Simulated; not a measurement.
# Y3Ag3Ge3, PBE: a self-consistent calculation at fixed positions

Program: an electronic-structure code (development build), plane waves with its own PAW datasets. The cell is a known structure type with other elements put in, at an estimated volume. It was generated, and needn't be a real material.

## Input

Lengths are in Å, energies in eV and positions fractional. Keys for the starting density, mixing and convergence are left out.

```yaml
crystal:
  lattice:
    - [7.125672, 0.0, 0.0]
    - [-3.562836, 6.171013, 0.0]
    - [0.0, 0.0, 4.209719]
  atoms:
    - { symbol: "Y", position: [0.5828, 0.0, 0.0] }
    - { symbol: "Y", position: [0.4172, 0.4172, 0.0] }
    - { symbol: "Y", position: [0.0, 0.5828, 0.0] }
    - { symbol: Ag, position: [0.3333, 0.6667, 0.5] }
    - { symbol: Ag, position: [0.6667, 0.3333, 0.5] }
    - { symbol: Ag, position: [0.0, 0.0, 0.0] }
    - { symbol: Ge, position: [0.2459, 0.0, 0.5] }
    - { symbol: Ge, position: [0.7541, 0.7541, 0.5] }
    - { symbol: Ge, position: [0.0, 0.2459, 0.5] }
kpoints:
  mp_grid: { grid: [3, 3, 4], shift: [0.0, 0.0, 0.5] }
magnetization:
  spin_polarized: false
scf:
  occupations: { method: gaussian, width: 0.2636 }
  lower_state_search: "off"
hamiltonian:
  pseudopotentials: { kind: paw }
  xc: pbe
basis:
  ecutwfc: 420
```

## Result

- Free energy: -47206.3974 eV per cell, -5245.1553 eV per atom (its zero depends on the PAW datasets)
- Energy extrapolated to zero smearing: -47206.3167 eV per cell
- Valence electrons: 132
- k-points at the start of the run: 8
- Spin: not polarised

Electrons near each atom are the smooth valence density's integral over a sphere (radii in Å: Y 1.40, Ag 1.40, Ge 1.40). The spheres may overlap, only waves up to 11 Å⁻¹ are summed, and the values aren't ionic charges.

| Atom | Electrons |
|---|---|
| Y 1 | 8.87 |
| Y 2 | 8.87 |
| Y 3 | 8.87 |
| Ag 4 | 18.29 |
| Ag 5 | 18.29 |
| Ag 6 | 18.24 |
| Ge 7 | 12.92 |
| Ge 8 | 12.92 |
| Ge 9 | 12.92 |

Long-wave Fourier components of the smooth valence density, as its integral over the cell times exp(-iG·r), in electrons:

| h k l | d, Å | Re | Im |
|---|---|---|---|
| 0 1 0 | 6.171 | 6.69 | 0.00 |
| 1 0 0 | 6.171 | 6.69 | 0.00 |
| 1 -1 0 | 6.171 | 6.67 | 0.00 |
| 0 0 1 | 4.210 | -27.7 | 0.00 |
| 1 1 0 | 3.563 | 24.6 | -9.09 |
| 1 -2 0 | 3.563 | 24.6 | -9.09 |
| 2 -1 0 | 3.563 | 24.6 | 9.09 |
| 0 1 1 | 3.478 | 12.3 | 0.00 |
| 0 1 -1 | 3.478 | 12.3 | 0.00 |
| 1 0 1 | 3.478 | 12.3 | 0.00 |
| 1 0 -1 | 3.478 | 12.3 | 0.00 |
| 1 -1 1 | 3.478 | 12.3 | 0.00 |
| 1 -1 -1 | 3.478 | 12.3 | 0.00 |
| 0 2 0 | 3.086 | 0.87 | 0.00 |

This state isn't known to be the ground state.
